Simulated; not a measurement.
# Ca2BiN3, RPBE with spin-orbit coupling: a self-consistent calculation at fixed positions

Program: an electronic-structure code (development build), plane waves with its own PAW datasets. The cell is a known structure type with other elements put in, at an estimated volume, with no exact symmetry. It was generated, and needn't be a real material.

## Input

Lengths are in Å, energies in eV and positions fractional. Keys for the starting density, mixing and convergence are left out.

```yaml
crystal:
  lattice:
    - [0.03286997, 0.0137996, 3.42922918]
    - [-0.0124624, -4.01810963, -0.01600193]
    - [6.45029116, 2.02233544, -1.64489218]
  atoms:
    - { symbol: Ca, position: [0.647418, 0.163399, 0.298701] }
    - { symbol: Ca, position: [0.338918, 0.841168, 0.694775] }
    - { symbol: Bi, position: [0.010796, 0.512512, 0.996302] }
    - { symbol: "N", position: [0.829256, 0.336727, 0.681342] }
    - { symbol: "N", position: [0.147189, 0.660767, 0.311238] }
    - { symbol: "N", position: [0.986854, 0.999142, 0.001707] }
kpoints:
  mp_grid: { grid: [5, 5, 3], shift: [0.0, 0.5, 0.0] }
magnetization:
  noncollinear: true
  spin_orbit: true
scf:
  occupations: { method: fermi_dirac }
hamiltonian:
  pseudopotentials: { kind: paw_fr }
  xc: rpbe
basis:
  ecutwfc: 420
```

## Result

- Free energy: -17250.9193 eV per cell, -2875.1532 eV per atom (its zero depends on the PAW datasets)
- Energy extrapolated to zero smearing: -17250.8841 eV per cell
- Valence electrons: 50
- k-points at the start of the run: 38
- Spin: spinor wavefunctions, with every site's spin moment under 0.01 μB

Electrons near each atom are the smooth valence density's integral over a sphere (radii in Å: Ca 1.40, Bi 1.40, N 1.02). The spheres may overlap, only waves up to 11 Å⁻¹ are summed, and the values aren't ionic charges.

| Atom | Electrons |
|---|---|
| Ca 1 | 8.56 |
| Ca 2 | 8.54 |
| Bi 3 | 13.60 |
| N 4 | 4.78 |
| N 5 | 4.79 |
| N 6 | 5.06 |

Long-wave Fourier components of the smooth valence density, as its integral over the cell times exp(-iG·r), in electrons:

| h k l | d, Å | Re | Im |
|---|---|---|---|
| 0 0 1 | 6.460 | 8.11 | 0.04 |
| 0 1 -1 | 3.843 | -1.69 | 0.83 |
| 0 1 0 | 3.830 | -2.69 | 0.64 |
| 1 0 0 | 3.330 | 9.64 | -0.27 |
| 1 0 -1 | 3.298 | 9.25 | -0.39 |
| 0 0 2 | 3.230 | -2.62 | -0.32 |
| 0 1 -2 | 2.947 | -7.75 | 1.37 |
| 0 1 1 | 2.929 | -8.12 | 0.54 |
| 1 0 1 | 2.708 | 13.9 | -0.07 |
| 1 0 -2 | 2.658 | 13.4 | -0.61 |
| 1 -1 0 | 2.618 | -19.6 | -0.78 |
| 1 1 -1 | 2.598 | -19.3 | 1.01 |
| 1 -1 1 | 2.442 | 1.42 | 0.38 |
| 1 1 0 | 2.419 | 2.86 | 1.43 |

This state isn't known to be the ground state.
